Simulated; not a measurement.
# Tb2B2N2, PBE +U: a self-consistent calculation at fixed positions

Program: an electronic-structure code (development build), plane waves with its own PAW datasets. The cell is a known structure type with other elements put in, at an estimated volume. It was generated, and needn't be a real material.

## Input

Lengths are in Å, energies in eV and positions fractional. Keys for the starting density, mixing and convergence are left out.

```yaml
crystal:
  lattice:
    - [3.728136, 0.0, 0.0]
    - [1.864068, -6.149589, 0.0]
    - [0.0, 0.0, -3.458075]
  atoms:
    - { symbol: Tb, position: [0.1386, 0.7228, 0.75], spin: 6.0 }
    - { symbol: Tb, position: [0.8614, 0.2772, 0.25], spin: -6.0 }
    - { symbol: B, position: [0.4624, 0.0752, 0.75], spin: 0.0 }
    - { symbol: B, position: [0.5376, 0.9248, 0.25], spin: 0.0 }
    - { symbol: "N", position: [0.3357, 0.3286, 0.75], spin: 0.0 }
    - { symbol: "N", position: [0.6643, 0.6714, 0.25], spin: 0.0 }
kpoints:
  mp_grid: { grid: [5, 3, 5], shift: [0.0, 0.5, 0.5] }
magnetization:
  spin_polarized: true
scf:
  occupations: { method: fermi_dirac }
hamiltonian:
  pseudopotentials: { kind: paw }
  xc: pbe
  hubbard:
    projectors: all-electron-ortho-atomic
    sites:
      - { species: Tb, l: f, u_eff: 3.25 }
      - { species: "N", l: p, u_eff: 0.0 }
    v: [{ species: [Tb, "N"], l: [f, p], v: 1.02, r_cut: 2.909 }]
basis:
  ecutwfc: 420
```

## Result

- Free energy: -20973.5553 eV per cell, -3495.5926 eV per atom (its zero depends on the PAW datasets)
- Energy extrapolated to zero smearing: -20973.5266 eV per cell
- Valence electrons: 54
- k-points at the start of the run: 38 (the crystal's symmetry wasn't imposed)
- Spin: collinear
- Total spin moment of the cell: about 0.0 μB

Electrons near each atom are the smooth valence density's integral over a sphere (radii in Å: Tb 1.40, B 1.15, N 1.02). The spheres may overlap, only waves up to 11 Å⁻¹ are summed, and the values aren't ionic charges. The spin moments are the program's own, from other spheres that don't overlap.

| Atom | Electrons | Spin moment, μB |
|---|---|---|
| Tb 1 | 16.77 | 5.88 |
| Tb 2 | 16.77 | -5.88 |
| B 3 | 3.15 | 0.00 |
| B 4 | 3.15 | 0.00 |
| N 5 | 4.94 | 0.01 |
| N 6 | 4.94 | -0.01 |

Long-wave Fourier components of the smooth valence density, as its integral over the cell times exp(-iG·r), in electrons:

| h k l | d, Å | Re | Im |
|---|---|---|---|
| 0 1 0 | 6.150 | -5.51 | 0.00 |
| 1 0 0 | 3.568 | 9.41 | 0.00 |
| 1 1 0 | 3.568 | 9.41 | 0.00 |
| 0 2 0 | 3.075 | -24.0 | 0.00 |
| 0 1 1 | 3.014 | -15.5 | 0.00 |
| 0 1 -1 | 3.014 | 15.5 | 0.00 |
| 1 2 0 | 2.758 | -13.9 | 0.00 |
| 1 -1 0 | 2.758 | -13.9 | 0.00 |
| 1 0 1 | 2.483 | 20.3 | 0.00 |
| 1 0 -1 | 2.483 | -20.3 | 0.00 |
| 1 1 1 | 2.483 | -20.3 | 0.00 |
| 1 1 -1 | 2.483 | 20.3 | 0.00 |
| 0 2 1 | 2.298 | 2.84 | 0.00 |
| 0 2 -1 | 2.298 | -2.84 | 0.00 |

This state isn't known to be the ground state. An open f shell has many self-consistent states, and a run often ends in a higher one.
